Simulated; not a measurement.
# Ag3In3Te6, PBE: a self-consistent calculation at fixed positions

Program: an electronic-structure code (development build), plane waves with its own PAW datasets. The cell is a known structure type with other elements put in, at an estimated volume. It was generated, and needn't be a real material.

## Input

Lengths are in Å, energies in eV and positions fractional. Keys for the starting density, mixing and convergence are left out.

```yaml
crystal:
  lattice:
    - [3.923484, 6.79567, 0.0]
    - [-3.923484, 6.79567, 0.0]
    - [0.0, 0.0, 5.8749]
  atoms:
    - { symbol: Ag, position: [0.0, 0.0, 0.0] }
    - { symbol: In, position: [0.5, 0.5, 0.5] }
    - { symbol: In, position: [0.0, 0.5, 0.5] }
    - { symbol: In, position: [0.5, 0.0, 0.5] }
    - { symbol: Te, position: [0.1667, 0.6666, 0.75] }
    - { symbol: Te, position: [0.1667, 0.1667, 0.75] }
    - { symbol: Te, position: [0.6666, 0.1667, 0.75] }
    - { symbol: Te, position: [0.8333, 0.3334, 0.25] }
    - { symbol: Te, position: [0.3334, 0.8333, 0.25] }
    - { symbol: Te, position: [0.8333, 0.8333, 0.25] }
    - { symbol: Ag, position: [0.3333, 0.3334, 0.25] }
    - { symbol: Ag, position: [0.6667, 0.6666, 0.75] }
kpoints:
  mp_grid: { grid: [3, 3, 3], shift: [0.0, 0.0, 0.0] }
magnetization:
  spin_polarized: false
scf:
  occupations: { method: cold, width: 0.0196 }
  lower_state_search: "off"
hamiltonian:
  pseudopotentials: { kind: paw }
  xc: pbe
basis:
  ecutwfc: 420
```

## Result

- Free energy: -81439.8623 eV per cell, -6786.6552 eV per atom (its zero depends on the PAW datasets)
- Energy extrapolated to zero smearing: -81439.8619 eV per cell
- Valence electrons: 192
- k-points at the start of the run: 10
- Spin: not polarised

Electrons near each atom are the smooth valence density's integral over a sphere (radii in Å: Ag 1.40, In 1.40, Te 1.40). The spheres may overlap, only waves up to 11 Å⁻¹ are summed, and the values aren't ionic charges.

| Atom | Electrons |
|---|---|
| Ag 1 | 18.31 |
| In 2 | 11.74 |
| In 3 | 11.74 |
| In 4 | 11.74 |
| Te 5 | 14.17 |
| Te 6 | 14.18 |
| Te 7 | 14.18 |
| Te 8 | 14.17 |
| Te 9 | 14.18 |
| Te 10 | 14.18 |
| Ag 11 | 18.02 |
| Ag 12 | 18.02 |

Long-wave Fourier components of the smooth valence density, as its integral over the cell times exp(-iG·r), in electrons:

| h k l | d, Å | Re | Im |
|---|---|---|---|
| 0 1 0 | 6.796 | 2.69 | 0.00 |
| 1 0 0 | 6.796 | 2.71 | 0.00 |
| 1 1 0 | 6.796 | 2.71 | 0.00 |
| 0 0 1 | 5.875 | -16.0 | 0.00 |
| 0 1 1 | 4.444 | 19.5 | 0.00 |
| 0 1 -1 | 4.444 | 30.9 | 0.00 |
| 1 0 1 | 4.444 | 19.5 | 0.00 |
| 1 0 -1 | 4.444 | 30.9 | 0.00 |
| 1 1 1 | 4.444 | 30.9 | 0.00 |
| 1 1 -1 | 4.444 | 19.5 | 0.00 |
| 1 -1 0 | 3.924 | 12.3 | 0.00 |
| 1 2 0 | 3.924 | 12.3 | 0.00 |
| 2 1 0 | 3.924 | 12.3 | 0.00 |
| 0 2 0 | 3.398 | -6.10 | 0.00 |

This state isn't known to be the ground state.
